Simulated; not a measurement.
# Y2Ta2O8, r2SCAN: a self-consistent calculation at fixed positions

Program: an electronic-structure code (development build), plane waves with its own PAW datasets. The cell is a known structure type with other elements put in, at an estimated volume. It was generated, and needn't be a real material.

## Input

Lengths are in Å, energies in eV and positions fractional. Keys for the starting density, mixing and convergence are left out.

```yaml
crystal:
  lattice:
    - [-0.15351, 5.456679, 3.501236]
    - [3.639287, 0.0, 3.501236]
    - [3.946307, 0.0, -3.501236]
  atoms:
    - { symbol: "Y", position: [0.7526, 0.6237, 0.1263] }
    - { symbol: "Y", position: [0.2474, 0.3763, 0.8737] }
    - { symbol: Ta, position: [0.7156, 0.1422, 0.6078] }
    - { symbol: Ta, position: [0.2844, 0.8578, 0.3922] }
    - { symbol: O, position: [0.5636, 0.4299, 0.779] }
    - { symbol: O, position: [0.5636, 0.0065, 0.2846] }
    - { symbol: O, position: [0.4364, 0.5701, 0.221] }
    - { symbol: O, position: [0.4364, 0.9935, 0.7154] }
    - { symbol: O, position: [0.9198, 0.2878, 0.5543] }
    - { symbol: O, position: [0.9198, 0.7924, 0.8655] }
    - { symbol: O, position: [0.0802, 0.7122, 0.4457] }
    - { symbol: O, position: [0.0802, 0.2076, 0.1345] }
kpoints:
  mp_grid: { grid: [4, 4, 4], shift: [0.0, 0.0, 0.0] }
magnetization:
  spin_polarized: false
scf:
  occupations: { method: fermi_dirac, width: 0.0139 }
  lower_state_search: "off"
hamiltonian:
  pseudopotentials: { kind: paw }
  xc: r2scan
basis:
  ecutwfc: 500
```

## Result

- Free energy: -32178.5696 eV per cell, -2681.5475 eV per atom (its zero depends on the PAW datasets)
- Energy extrapolated to zero smearing: -32178.5696 eV per cell
- Valence electrons: 96
- k-points at the start of the run: 24
- Spin: not polarised

Electrons near each atom are the smooth valence density's integral over a sphere (radii in Å: Y 1.40, Ta 1.40, O 0.95). The spheres may overlap, only waves up to 11 Å⁻¹ are summed, and the values aren't ionic charges.

| Atom | Electrons |
|---|---|
| Y 1 | 8.92 |
| Y 2 | 8.92 |
| Ta 3 | 12.20 |
| Ta 4 | 12.20 |
| O 5 | 5.84 |
| O 6 | 5.84 |
| O 7 | 5.84 |
| O 8 | 5.84 |
| O 9 | 5.86 |
| O 10 | 5.86 |
| O 11 | 5.86 |
| O 12 | 5.86 |

Long-wave Fourier components of the smooth valence density, as its integral over the cell times exp(-iG·r), in electrons:

| h k l | d, Å | Re | Im |
|---|---|---|---|
| 1 0 0 | 5.457 | -5.03 | 0.00 |
| 0 0 1 | 4.738 | -7.17 | 0.00 |
| 1 0 -1 | 4.738 | 7.17 | 0.00 |
| 0 1 0 | 4.571 | 2.03 | 0.00 |
| 1 1 0 | 4.571 | 2.03 | 0.00 |
| 1 1 1 | 3.112 | -24.5 | 0.00 |
| 1 -1 -1 | 3.112 | 24.5 | 0.00 |
| 1 0 1 | 2.992 | -4.95 | 0.00 |
| 2 0 -1 | 2.992 | 4.95 | 0.00 |
| 1 -1 0 | 2.949 | -6.37 | 0.00 |
| 2 1 0 | 2.949 | -6.37 | 0.00 |
| 0 1 -1 | 2.947 | -22.3 | 0.00 |
| 2 1 -1 | 2.947 | 22.3 | 0.00 |
| 2 0 0 | 2.728 | 1.10 | 0.00 |

This state isn't known to be the ground state.
